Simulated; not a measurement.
# Pd8La4, a composed functional: a self-consistent calculation at fixed positions

Program: an electronic-structure code (development build), plane waves with its own PAW datasets. The cell is a known structure type with other elements put in, then strained and with its atoms displaced. It was generated, and needn't be a real material.

## Input

Lengths are in Å, energies in eV and positions fractional. Keys for the starting density, mixing and convergence are left out.

```yaml
crystal:
  lattice:
    - [2.675589, 4.633131, -0.009079]
    - [-2.670484, 4.630183, -0.006339]
    - [-0.004771, -0.0155, 9.286587]
  atoms:
    - { symbol: Pd, position: [0.171058, 0.16317, 0.232577] }
    - { symbol: Pd, position: [0.794028, 0.387148, 0.713252] }
    - { symbol: Pd, position: [0.63181, 0.219469, 0.274172] }
    - { symbol: Pd, position: [0.870992, 0.798117, 0.729289] }
    - { symbol: Pd, position: [0.192701, 0.695947, 0.233868] }
    - { symbol: Pd, position: [0.349051, 0.790778, 0.724559] }
    - { symbol: Pd, position: [0.028911, 0.00327, 0.025282] }
    - { symbol: Pd, position: [0.009385, 0.970617, 0.494591] }
    - { symbol: La, position: [0.336406, 0.388913, 0.936339] }
    - { symbol: La, position: [0.621768, 0.681032, 0.437394] }
    - { symbol: La, position: [0.331256, 0.28902, 0.600623] }
    - { symbol: La, position: [0.716861, 0.626076, 0.061565] }
kpoints:
  mp_grid: { grid: [4, 4, 2], shift: [0.0, 0.0, 0.5] }
magnetization:
  spin_polarized: false
scf:
  occupations: { method: gaussian, width: 0.2942 }
  lower_state_search: "off"
hamiltonian:
  pseudopotentials: { kind: paw }
  xc: { exchange: { b88: 0.2, slater: 0.8 }, correlation: pbe }
basis:
  ecutwfc: 420
```

## Result

- Free energy: -78922.0008 eV per cell, -6576.8334 eV per atom (its zero depends on the PAW datasets)
- Energy extrapolated to zero smearing: -78921.8278 eV per cell
- Valence electrons: 188
- k-points at the start of the run: 16
- Spin: not polarised

Electrons near each atom are the smooth valence density's integral over a sphere (radii in Å: Pd 1.40, La 1.40). The spheres may overlap, only waves up to 11 Å⁻¹ are summed, and the values aren't ionic charges.

| Atom | Electrons |
|---|---|
| Pd 1 | 17.56 |
| Pd 2 | 17.67 |
| Pd 3 | 17.42 |
| Pd 4 | 17.53 |
| Pd 5 | 17.62 |
| Pd 6 | 17.68 |
| Pd 7 | 17.53 |
| Pd 8 | 17.42 |
| La 9 | 8.36 |
| La 10 | 8.37 |
| La 11 | 8.42 |
| La 12 | 8.34 |

Long-wave Fourier components of the smooth valence density, as its integral over the cell times exp(-iG·r), in electrons:

| h k l | d, Å | Re | Im |
|---|---|---|---|
| 0 0 1 | 9.287 | -6.94 | -1.59 |
| 0 0 2 | 4.643 | -39.3 | -22.1 |
| 1 0 0 | 4.633 | 24.0 | -7.02 |
| 1 1 0 | 4.632 | 38.4 | -5.11 |
| 0 1 0 | 4.628 | 17.2 | 8.05 |
| 1 1 -1 | 4.150 | -11.5 | 6.99 |
| 1 0 -1 | 4.150 | 22.6 | -7.11 |
| 0 1 -1 | 4.144 | 18.1 | 8.30 |
| 1 0 1 | 4.141 | -14.7 | -7.86 |
| 0 1 1 | 4.141 | -25.0 | -13.3 |
| 1 1 1 | 4.139 | 8.04 | -8.61 |
| 1 1 -2 | 3.285 | 12.6 | 0.37 |
| 1 0 -2 | 3.284 | 16.0 | 12.4 |
| 0 1 -2 | 3.279 | 11.1 | 0.05 |

This state isn't known to be the ground state.
